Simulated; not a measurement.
# S2TlCo2, r2SCAN +U: a self-consistent calculation at fixed positions

Program: an electronic-structure code (development build), plane waves with its own PAW datasets. The cell is strained, with displaced atoms. It was generated, and needn't be a real material.

## Input

Lengths are in Å, energies in eV and positions fractional. Keys for the starting density, mixing and convergence are left out.

```yaml
crystal:
  lattice:
    - [0.02489, 3.777855, -0.011264]
    - [3.734023, 0.02489, -0.028064]
    - [1.928053, 1.920878, -6.372843]
  atoms:
    - { symbol: S, position: [0.341083, 0.414923, 0.296621] }
    - { symbol: S, position: [0.647191, 0.660337, 0.721718] }
    - { symbol: Tl, position: [0.001911, 0.008885, 0.972159] }
    - { symbol: Co, position: [0.74009, 0.251228, 0.508533] }
    - { symbol: Co, position: [0.237863, 0.732222, 0.471255] }
kpoints:
  mp_grid: { grid: [5, 5, 3], shift: [0.5, 0.5, 0.0] }
magnetization:
  spin_polarized: true
scf:
  occupations: { method: fermi_dirac }
hamiltonian:
  pseudopotentials: { kind: paw }
  xc: r2scan
  hubbard:
    projectors: all-electron-ortho-atomic
    sites:
      - { species: Co, l: d, u_eff: 1.01 }
      - { species: S, l: p, u_eff: 0.0 }
    v: [{ species: [Co, S], l: [d, p], v: 1.36, r_cut: 2.266 }]
basis:
  ecutwfc: 500
```

## Result

- Free energy: -23533.4517 eV per cell, -4706.6903 eV per atom (its zero depends on the PAW datasets)
- Energy extrapolated to zero smearing: -23533.4366 eV per cell
- Valence electrons: 59
- k-points at the start of the run: 38
- Spin: collinear
- Total spin moment of the cell: about 4.9 μB

Electrons near each atom are the smooth valence density's integral over a sphere (radii in Å: S 1.32, Tl 1.40, Co 1.39). The spheres may overlap, only waves up to 11 Å⁻¹ are summed, and the values aren't ionic charges. The spin moments are the program's own, from other spheres that don't overlap.

| Atom | Electrons | Spin moment, μB |
|---|---|---|
| S 1 | 5.93 | 0.16 |
| S 2 | 5.51 | 0.16 |
| Tl 3 | 11.21 | 0.03 |
| Co 4 | 16.78 | 2.15 |
| Co 5 | 17.13 | 1.90 |

Long-wave Fourier components of the smooth valence density, as the integral over the cell of the density times exp(-iG·r), in electrons:

| h k l | d, Å | Re | Im |
|---|---|---|---|
| 0 0 1 | 6.353 | -22.6 | 0.08 |
| 1 0 1 | 3.627 | 0.15 | 0.97 |
| 1 0 0 | 3.615 | 4.48 | -0.23 |
| 0 1 1 | 3.597 | 9.61 | 2.47 |
| 0 1 0 | 3.567 | 1.74 | 0.64 |
| 0 0 2 | 3.176 | 26.6 | 6.29 |
| 1 0 2 | 2.827 | 16.1 | 2.94 |
| 0 1 2 | 2.822 | 3.36 | -0.98 |
| 1 0 -1 | 2.811 | 13.4 | -0.76 |
| 0 1 -1 | 2.780 | 8.63 | -2.14 |
| 1 1 1 | 2.673 | -12.7 | -4.76 |
| 1 -1 0 | 2.638 | -13.5 | 1.01 |
| 1 1 2 | 2.477 | 25.1 | 7.18 |
| 1 1 0 | 2.451 | 27.0 | 2.49 |

This state isn't known to be the ground state.
